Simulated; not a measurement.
# Bi2Sb2O2, Hartree-Fock: a self-consistent calculation at fixed positions

Program: an electronic-structure code (development build), plane waves with its own PAW datasets. The cell is a known structure type with other elements put in, at an estimated volume. It was generated, and needn't be a real material.

## Input

Lengths are in Å, energies in eV and positions fractional. Keys for the starting density, mixing and convergence are left out.

```yaml
crystal:
  lattice:
    - [4.217967, 0.0, 0.0]
    - [0.0, 4.217967, 0.0]
    - [0.0, 0.0, 7.000747]
  atoms:
    - { symbol: Bi, position: [0.0, 0.5, 0.2077] }
    - { symbol: Bi, position: [0.5, 0.0, 0.7923] }
    - { symbol: Sb, position: [0.0, 0.5, 0.6524] }
    - { symbol: Sb, position: [0.5, 0.0, 0.3476] }
    - { symbol: O, position: [0.0, 0.0, 0.0] }
    - { symbol: O, position: [0.5, 0.5, 0.0] }
kpoints:
  mp_grid: { grid: [3, 3, 2], shift: [0, 0, 0] }
magnetization:
  spin_polarized: false
scf:
  occupations: { method: fermi_dirac }
hamiltonian:
  pseudopotentials: { kind: paw }
  xc: hf
basis:
  ecutwfc: 420
```

## Result

The hybrid ran on the mesh above. Its free energy and density were then corrected to a 4×4×3 mesh, by adding the change that a PBE run showed between the two meshes.

- Free energy: -38475.2419 eV per cell, -6412.5403 eV per atom (its zero depends on the PAW datasets)
- Valence electrons: 72
- k-points at the start of the run: 6
- Spin: not polarised

Electrons near each atom are the smooth valence density's integral over a sphere (radii in Å: Bi 1.40, Sb 1.40, O 0.95). The spheres may overlap, only waves up to 11 Å⁻¹ are summed, and the values aren't ionic charges.

| Atom | Electrons |
|---|---|
| Bi 1 | 12.44 |
| Bi 2 | 12.44 |
| Sb 3 | 12.94 |
| Sb 4 | 12.94 |
| O 5 | 5.67 |
| O 6 | 5.67 |

Long-wave Fourier components of the smooth valence density, as its integral over the cell times exp(-iG·r), in electrons:

| h k l | d, Å | Re | Im |
|---|---|---|---|
| 0 0 1 | 7.001 | 3.13 | 0.00 |
| 0 1 1 | 3.613 | 0.00 | 1.34 |
| 0 1 -1 | 3.613 | 0.00 | -1.34 |
| 1 0 1 | 3.613 | 0.00 | -1.34 |
| 1 0 -1 | 3.613 | 0.00 | 1.34 |
| 0 0 2 | 3.500 | -12.1 | 0.00 |
| 1 1 0 | 2.983 | -23.5 | 0.00 |
| 1 -1 0 | 2.983 | -23.5 | 0.00 |
| 1 1 1 | 2.744 | 14.4 | 0.00 |
| 1 1 -1 | 2.744 | 14.4 | 0.00 |
| 1 -1 1 | 2.744 | 14.4 | 0.00 |
| 1 -1 -1 | 2.744 | 14.4 | 0.00 |
| 0 1 2 | 2.694 | 0.00 | 22.1 |
| 0 1 -2 | 2.694 | 0.00 | -22.1 |

This state isn't known to be the ground state.
